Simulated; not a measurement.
# CsISe3, a composed functional: a self-consistent calculation at fixed positions

Program: an electronic-structure code (development build), plane waves with its own PAW datasets. The cell is a known structure type with other elements put in, at an estimated volume. It was generated, and needn't be a real material.

## Input

Lengths are in Å, energies in eV and positions fractional. Keys for the starting density, mixing and convergence are left out.

```yaml
crystal:
  lattice:
    - [3.756393, 2.168757, 3.066114]
    - [-3.756393, 2.168757, 3.066114]
    - [0.0, -4.337513, 3.066114]
  atoms:
    - { symbol: Cs, position: [0.3119, 0.3119, 0.3119] }
    - { symbol: I, position: [0.8033, 0.8033, 0.8033] }
    - { symbol: Se, position: [0.8117, 0.3986, 0.8117] }
    - { symbol: Se, position: [0.8117, 0.8117, 0.3986] }
    - { symbol: Se, position: [0.3986, 0.8117, 0.8117] }
kpoints:
  mp_grid: { grid: [2, 2, 2], shift: [0, 0, 0] }
magnetization:
  spin_polarized: false
scf:
  occupations: { method: gaussian, width: 0.0596 }
hamiltonian:
  pseudopotentials: { kind: paw }
  xc: { exchange: pbe, correlation: pbe, exx: { coeff: 0.14 } }
basis:
  ecutwfc: 420
```

## Result

The hybrid ran on the mesh above. Its free energy and density were then corrected to a 4×4×4 mesh, by adding the change that a PBE run showed between the two meshes.

- Free energy: -29592.8523 eV per cell, -5918.5705 eV per atom (its zero depends on the PAW datasets)
- Valence electrons: 74
- k-points at the start of the run: 4
- Spin: not polarised

Electrons near each atom are the smooth valence density's integral over a sphere (radii in Å: Cs 1.40, I 1.40, Se 1.40). The spheres may overlap, only waves up to 11 Å⁻¹ are summed, and the values aren't ionic charges.

| Atom | Electrons |
|---|---|
| Cs 1 | 6.69 |
| I 2 | 15.90 |
| Se 3 | 15.46 |
| Se 4 | 15.46 |
| Se 5 | 15.46 |

Long-wave Fourier components of the smooth valence density, as its integral over the cell times exp(-iG·r), in electrons:

| h k l | d, Å | Re | Im |
|---|---|---|---|
| 0 1 0 | 5.312 | 1.50 | 24.9 |
| 1 0 0 | 5.312 | 1.50 | 24.9 |
| 0 0 1 | 5.312 | 1.50 | 24.9 |
| 0 1 -1 | 3.756 | 7.17 | 0.00 |
| 1 0 -1 | 3.756 | 7.17 | 0.00 |
| 1 -1 0 | 3.756 | 7.17 | 0.00 |
| 0 1 1 | 3.756 | -15.0 | -5.21 |
| 1 1 0 | 3.756 | -15.0 | -5.21 |
| 1 0 1 | 3.756 | -15.0 | -5.21 |
| 1 1 -1 | 3.067 | -14.0 | -17.3 |
| 1 -1 1 | 3.067 | -14.0 | -17.3 |
| 1 -1 -1 | 3.067 | -14.0 | 17.3 |
| 1 1 1 | 3.066 | 27.3 | -9.05 |
| 0 2 0 | 2.656 | -19.8 | 30.8 |

This state isn't known to be the ground state.
